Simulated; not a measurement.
# TiF6Ni, PBE with spin-orbit coupling: a self-consistent calculation at fixed positions

Program: an electronic-structure code (development build), plane waves with its own PAW datasets. The cell is a known structure type with other elements put in, at an estimated volume. It was generated, and needn't be a real material.

## Input

Lengths are in Å, energies in eV and positions fractional. Keys for the starting density, mixing and convergence are left out.

```yaml
crystal:
  lattice:
    - [0.0, 3.99784, 3.99784]
    - [3.99784, 0.0, 3.99784]
    - [3.99784, 3.99784, 0.0]
  atoms:
    - { symbol: Ti, position: [0.5, 0.5, 0.5], spin: 1, spin_axis: [0.70711, 0.70711, 0.0] }
    - { symbol: F, position: [0.24318, 0.24318, 0.75682] }
    - { symbol: F, position: [0.75682, 0.75682, 0.24318] }
    - { symbol: F, position: [0.75682, 0.24318, 0.24318] }
    - { symbol: F, position: [0.24318, 0.75682, 0.75682] }
    - { symbol: F, position: [0.24318, 0.75682, 0.24318] }
    - { symbol: F, position: [0.75682, 0.24318, 0.75682] }
    - { symbol: Ni, position: [0.0, 0.0, 0.0], spin: -2, spin_axis: [0.70711, 0.70711, 0.0] }
kpoints:
  mp_grid: { grid: [4, 4, 4], shift: [0.0, 0.0, 0.0] }
magnetization:
  noncollinear: true
  spin_orbit: true
scf:
  occupations: { method: fermi_dirac, width: 0.0143 }
hamiltonian:
  pseudopotentials: { kind: paw_fr }
  xc: pbe
basis:
  ecutwfc: 420
```

## Result

- Free energy: -13194.1680 eV per cell, -1649.2710 eV per atom (its zero depends on the PAW datasets)
- Energy extrapolated to zero smearing: -13194.1680 eV per cell
- Valence electrons: 72
- k-points at the start of the run: 18
- Spin: spinor wavefunctions
- Total spin moment of the cell: about (-1.4, -1.4, 0.0) μB

Electrons near each atom are the smooth valence density's integral over a sphere (radii in Å: Ti 1.40, F 0.96, Ni 1.38). The spheres may overlap, only waves up to 11 Å⁻¹ are summed, and the values aren't ionic charges. The spin moments are the program's own, under a smooth weight round each atom that overlaps its neighbours', so an atom can show some of a neighbour's spin and they needn't add up to the total.

| Atom | Electrons | Spin moment (x, y, z), μB |
|---|---|---|
| Ti 1 | 10.76 | -0.04, -0.04, 0.00 |
| F 2 | 6.68 | -0.08, -0.08, 0.00 |
| F 3 | 6.68 | -0.08, -0.08, 0.00 |
| F 4 | 6.68 | -0.08, -0.08, 0.00 |
| F 5 | 6.68 | -0.08, -0.08, 0.00 |
| F 6 | 6.68 | -0.08, -0.08, 0.00 |
| F 7 | 6.68 | -0.08, -0.08, 0.00 |
| Ni 8 | 17.89 | -1.18, -1.18, 0.00 |

Long-wave Fourier components of the smooth valence density, as the integral over the cell of the density times exp(-iG·r), in electrons:

| h k l | d, Å | Re | Im |
|---|---|---|---|
| 0 1 0 | 4.616 | 8.08 | 0.00 |
| 1 0 0 | 4.616 | 8.08 | 0.00 |
| 0 0 1 | 4.616 | 8.08 | 0.00 |
| 1 1 1 | 4.616 | 8.08 | 0.00 |
| 1 1 0 | 3.998 | 35.4 | 0.00 |
| 0 1 1 | 3.998 | 35.4 | 0.00 |
| 1 0 1 | 3.998 | 35.4 | 0.00 |
| 1 -1 0 | 2.827 | 9.17 | 0.00 |
| 0 1 -1 | 2.827 | 9.17 | 0.00 |
| 1 0 -1 | 2.827 | 9.17 | 0.00 |
| 1 2 1 | 2.827 | 9.17 | 0.00 |
| 2 1 1 | 2.827 | 9.17 | 0.00 |
| 1 1 2 | 2.827 | 9.17 | 0.00 |
| 0 2 1 | 2.411 | 5.68 | 0.00 |

This state isn't known to be the ground state.
